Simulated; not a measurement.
# Ti4Ca2O8, a composed functional: a self-consistent calculation at fixed positions

Program: an electronic-structure code (development build), plane waves with its own PAW datasets. The cell is a slab in vacuum. It was generated, and needn't be a real material.

## Input

Lengths are in Å, energies in eV and positions fractional. Keys for the starting density, mixing and convergence are left out.

```yaml
crystal:
  lattice:
    - [3.177852, 0.0, 0.0]
    - [1.68751, -5.114366, 0.0]
    - [0.0, 0.0, 21.278384]
  atoms:
    - { symbol: Ti, position: [0.949065, 0.205349, 0.278587] }
    - { symbol: Ti, position: [0.214513, 0.694653, 0.338399] }
    - { symbol: Ti, position: [0.872862, 0.248553, 0.110406] }
    - { symbol: Ti, position: [0.118095, 0.735265, 0.047353] }
    - { symbol: Ca, position: [0.66052, 0.740327, 0.197365] }
    - { symbol: Ca, position: [0.483599, 0.178587, 0.423186] }
    - { symbol: O, position: [0.581406, 0.964962, 0.30975] }
    - { symbol: O, position: [0.514594, 0.986198, 0.084245] }
    - { symbol: O, position: [0.991715, 0.107991, 0.192159] }
    - { symbol: O, position: [0.154215, 0.820182, 0.425774] }
    - { symbol: O, position: [0.861067, 0.422607, 0.356988] }
    - { symbol: O, position: [0.314314, 0.488162, 0.262028] }
    - { symbol: O, position: [0.768591, 0.459728, 0.035253] }
    - { symbol: O, position: [0.275055, 0.506884, 0.12511] }
kpoints:
  mp_grid: { grid: [6, 4, 1], shift: [0.5, 0.5, 0.0] }
magnetization:
  spin_polarized: false
scf:
  occupations: { method: fermi_dirac }
  lower_state_search: "off"
hamiltonian:
  pseudopotentials: { kind: paw }
  xc: { exchange: pbe, correlation: lyp }
basis:
  ecutwfc: 420
```

## Result

- Free energy: -18202.1933 eV per cell, -1300.1567 eV per atom (its zero depends on the PAW datasets)
- Energy extrapolated to zero smearing: -18202.0428 eV per cell
- Valence electrons: 116
- k-points at the start of the run: 12
- Spin: not polarised

Electrons near each atom are the smooth valence density's integral over a sphere (radii in Å: Ti 1.40, Ca 1.40, O 0.95). The spheres may overlap, only waves up to 11 Å⁻¹ are summed, and the values aren't ionic charges.

| Atom | Electrons |
|---|---|
| Ti 1 | 11.50 |
| Ti 2 | 11.42 |
| Ti 3 | 11.64 |
| Ti 4 | 10.99 |
| Ca 5 | 8.56 |
| Ca 6 | 8.48 |
| O 7 | 5.71 |
| O 8 | 5.67 |
| O 9 | 5.78 |
| O 10 | 5.59 |
| O 11 | 5.74 |
| O 12 | 5.75 |
| O 13 | 5.67 |
| O 14 | 5.74 |

Long-wave Fourier components of the smooth valence density, as its integral over the cell times exp(-iG·r), in electrons:

| h k l | d, Å | Re | Im |
|---|---|---|---|
| 0 0 1 | 21.278 | 12.2 | -79.6 |
| 0 0 2 | 10.639 | -10.4 | -3.47 |
| 0 0 3 | 7.093 | 15.2 | -24.2 |
| 0 0 4 | 5.320 | -10.2 | -19.6 |
| 0 1 0 | 5.114 | -2.33 | -0.26 |
| 0 1 1 | 4.973 | -9.03 | 2.38 |
| 0 1 -1 | 4.973 | -3.40 | 0.86 |
| 0 1 2 | 4.609 | -3.91 | 7.02 |
| 0 1 -2 | 4.609 | 2.14 | 3.97 |
| 0 0 5 | 4.256 | -8.44 | -11.7 |
| 0 1 3 | 4.148 | -5.37 | 7.98 |
| 0 1 -3 | 4.148 | -9.70 | 7.95 |
| 0 1 4 | 3.687 | 3.58 | 10.3 |
| 0 1 -4 | 3.687 | -2.30 | -4.97 |

This state isn't known to be the ground state.
